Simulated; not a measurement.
# Ge2I4, PBE: a self-consistent calculation at fixed positions

Program: an electronic-structure code (development build), plane waves with its own PAW datasets. The cell is strained, with displaced atoms. It was generated, and needn't be a real material.

## Input

Lengths are in Å, energies in eV and positions fractional. Keys for the starting density, mixing and convergence are left out.

```yaml
crystal:
  lattice:
    - [6.32658, 3.67033, -0.015038]
    - [-2.098455, 3.652308, 0.009641]
    - [-0.019988, 0.006493, 6.806106]
  atoms:
    - { symbol: Ge, position: [0.018375, 0.031771, 0.010911] }
    - { symbol: Ge, position: [0.521055, 0.427076, 0.990442] }
    - { symbol: I, position: [0.143443, 0.558306, 0.214478] }
    - { symbol: I, position: [0.693153, 0.015409, 0.234995] }
    - { symbol: I, position: [0.180388, 0.504622, 0.763732] }
    - { symbol: I, position: [0.662242, 0.988958, 0.748697] }
kpoints:
  mp_grid: { grid: [3, 4, 3], shift: [0.5, 0.0, 0.0] }
magnetization:
  spin_polarized: false
scf:
  occupations: { method: methfessel_paxton, width: 0.1106 }
  lower_state_search: "off"
hamiltonian:
  pseudopotentials: { kind: paw }
  xc: pbe
basis:
  ecutwfc: 420
```

## Result

- Free energy: -38640.7363 eV per cell, -6440.1227 eV per atom (its zero depends on the PAW datasets)
- Energy extrapolated to zero smearing: -38640.7363 eV per cell
- Valence electrons: 96
- k-points at the start of the run: 19
- Spin: not polarised

Electrons near each atom are the smooth valence density's integral over a sphere (radii in Å: Ge 1.40, I 1.40). The spheres may overlap, only waves up to 11 Å⁻¹ are summed, and the values aren't ionic charges.

| Atom | Electrons |
|---|---|
| Ge 1 | 12.70 |
| Ge 2 | 12.58 |
| I 3 | 15.21 |
| I 4 | 15.15 |
| I 5 | 15.14 |
| I 6 | 15.13 |

Long-wave Fourier components of the smooth valence density, as its integral over the cell times exp(-iG·r), in electrons:

| h k l | d, Å | Re | Im |
|---|---|---|---|
| 1 0 0 | 7.314 | 2.66 | 1.71 |
| 0 0 1 | 6.806 | 31.2 | 0.34 |
| 1 0 -1 | 4.993 | -0.89 | 4.31 |
| 1 0 1 | 4.972 | 4.92 | -8.53 |
| 0 1 0 | 4.212 | 1.67 | -2.57 |
| 2 0 0 | 3.657 | -3.88 | -43.8 |
| 1 1 0 | 3.657 | 2.08 | 43.1 |
| 1 -1 0 | 3.643 | -6.70 | 32.5 |
| 0 1 1 | 3.589 | 0.44 | -7.92 |
| 0 1 -1 | 3.574 | -3.46 | -3.65 |
| 0 0 2 | 3.403 | -22.9 | -5.32 |
| 2 0 -1 | 3.227 | 16.8 | -7.24 |
| 1 1 1 | 3.224 | 19.0 | -0.53 |
| 1 -1 -1 | 3.220 | 19.1 | -5.43 |

This state isn't known to be the ground state.
